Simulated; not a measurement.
# Ge3Tm3Mn3, a composed functional: a self-consistent calculation at fixed positions

Program: an electronic-structure code (development build), plane waves with its own PAW datasets. The cell is a crystal's, with a point defect. It was generated, and needn't be a real material.

## Input

Lengths are in Å, energies in eV and positions fractional. Keys for the starting density, mixing and convergence are left out.

```yaml
crystal:
  lattice:
    - [3.562606, 5.98764, -0.115071]
    - [-3.428182, 5.910031, -0.019554]
    - [-0.056995, -0.046379, 4.13946]
  atoms:
    - { symbol: Ge, position: [0.321375, 0.337101, 0.986717] }
    - { symbol: Ge, position: [0.634408, 0.632652, 0.980046] }
    - { symbol: Tm, position: [0.232221, 0.763419, 0.998512] }
    - { symbol: Mn, position: [0.752334, 0.012803, 0.004426] }
    - { symbol: Mn, position: [0.035187, 0.230062, 0.069704] }
    - { symbol: Ge, position: [0.971301, 0.969702, 0.470904] }
    - { symbol: Tm, position: [0.561403, 0.420544, 0.50608] }
    - { symbol: Mn, position: [0.446582, 0.003301, 0.577157] }
    - { symbol: Tm, position: [0.025074, 0.530834, 0.481258] }
kpoints:
  mp_grid: { grid: [3, 3, 4], shift: [0.0, 0.5, 0.5] }
magnetization:
  spin_polarized: false
scf:
  occupations: { method: fermi_dirac, width: 0.0313 }
  lower_state_search: standard
hamiltonian:
  pseudopotentials: { kind: paw }
  xc: { exchange: r2scan, correlation: pbesol }
basis:
  ecutwfc: 500
```

## Result

- Free energy: -63442.6603 eV per cell, -7049.1845 eV per atom (its zero depends on the PAW datasets)
- Energy extrapolated to zero smearing: -63442.5935 eV per cell
- Valence electrons: 156
- k-points at the start of the run: 18
- Spin: not polarised

Electrons near each atom are the smooth valence density's integral over a sphere (radii in Å: Ge 1.40, Tm 1.40, Mn 1.40). The spheres may overlap, only waves up to 11 Å⁻¹ are summed, and the values aren't ionic charges.

| Atom | Electrons |
|---|---|
| Ge 1 | 13.37 |
| Ge 2 | 13.20 |
| Tm 3 | 21.30 |
| Mn 4 | 14.34 |
| Mn 5 | 14.37 |
| Ge 6 | 13.28 |
| Tm 7 | 21.03 |
| Mn 8 | 14.00 |
| Tm 9 | 20.99 |

Long-wave Fourier components of the smooth valence density, as its integral over the cell times exp(-iG·r), in electrons:

| h k l | d, Å | Re | Im |
|---|---|---|---|
| 1 0 0 | 6.083 | 2.75 | -9.48 |
| 0 1 0 | 5.968 | -10.3 | 0.70 |
| 1 1 0 | 5.947 | 12.3 | 8.35 |
| 0 0 1 | 4.138 | 5.80 | -0.83 |
| 1 -1 0 | 3.494 | 1.19 | 1.78 |
| 2 1 0 | 3.481 | -6.71 | 6.39 |
| 1 0 -1 | 3.478 | -1.88 | 3.62 |
| 1 1 -1 | 3.432 | 10.1 | -4.14 |
| 0 1 1 | 3.420 | 8.75 | 10.3 |
| 1 2 0 | 3.416 | 9.44 | 18.0 |
| 0 1 -1 | 3.381 | 16.6 | 5.22 |
| 1 0 1 | 3.367 | -0.36 | -26.9 |
| 1 1 1 | 3.362 | 8.07 | -12.6 |
| 2 0 0 | 3.042 | 20.3 | -15.8 |

This state isn't known to be the ground state.
